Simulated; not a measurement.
# Ga2CdSe4, PBE with spin-orbit coupling: a self-consistent calculation at fixed positions

Program: an electronic-structure code (development build), plane waves with its own PAW datasets. The cell is a known structure type with other elements put in, at an estimated volume. It was generated, and needn't be a real material.

## Input

Lengths are in Å, energies in eV and positions fractional. Keys for the starting density, mixing and convergence are left out.

```yaml
crystal:
  lattice:
    - [0.0, 5.882648, 0.0]
    - [5.882648, 0.0, 0.0]
    - [2.941324, 2.941324, -5.314006]
  atoms:
    - { symbol: Ga, position: [0.5, 0.5, 0.0] }
    - { symbol: Ga, position: [0.75, 0.25, 0.5] }
    - { symbol: Cd, position: [0.0, 0.0, 0.0] }
    - { symbol: Se, position: [0.4, 0.41, 0.72] }
    - { symbol: Se, position: [0.59, 0.12, 0.28] }
    - { symbol: Se, position: [0.88, 0.87, 0.72] }
    - { symbol: Se, position: [0.13, 0.6, 0.28] }
kpoints:
  mp_grid: { grid: [4, 4, 4], shift: [0.0, 0.0, 0.0] }
magnetization:
  noncollinear: true
  spin_orbit: true
scf:
  occupations: { method: cold, width: 0.0274 }
hamiltonian:
  pseudopotentials: { kind: paw_fr }
  xc: pbe
basis:
  ecutwfc: 420
```

## Result

- Free energy: -37704.6702 eV per cell, -5386.3815 eV per atom (its zero depends on the PAW datasets)
- Energy extrapolated to zero smearing: -37704.6702 eV per cell
- Valence electrons: 110
- k-points at the start of the run: 14
- Spin: spinor wavefunctions, with every site's spin moment under 0.01 μB

Electrons near each atom are the smooth valence density's integral over a sphere (radii in Å: Ga 1.40, Cd 1.40, Se 1.40). The spheres may overlap, only waves up to 11 Å⁻¹ are summed, and the values aren't ionic charges.

| Atom | Electrons |
|---|---|
| Ga 1 | 12.10 |
| Ga 2 | 12.15 |
| Cd 3 | 18.75 |
| Se 4 | 15.07 |
| Se 5 | 15.07 |
| Se 6 | 15.07 |
| Se 7 | 15.07 |

Long-wave Fourier components of the smooth valence density, as its integral over the cell times exp(-iG·r), in electrons:

| h k l | d, Å | Re | Im |
|---|---|---|---|
| 0 0 1 | 5.314 | 6.79 | 0.00 |
| 0 1 0 | 5.147 | 2.67 | -9.76 |
| 0 1 1 | 5.147 | 2.67 | 9.76 |
| 1 0 0 | 5.147 | 2.67 | 9.76 |
| 1 0 1 | 5.147 | 2.67 | -9.76 |
| 1 1 1 | 4.160 | 16.2 | 0.00 |
| 1 -1 0 | 4.160 | 16.2 | 0.00 |
| 1 1 0 | 3.276 | 33.0 | 44.8 |
| 1 1 2 | 3.276 | 33.0 | -44.8 |
| 1 -1 1 | 3.276 | 33.0 | 44.8 |
| 1 -1 -1 | 3.276 | 33.0 | -44.8 |
| 0 1 2 | 3.035 | 8.12 | -9.60 |
| 0 1 -1 | 3.035 | 8.12 | 9.60 |
| 1 0 2 | 3.035 | 8.12 | 9.60 |

This state isn't known to be the ground state.
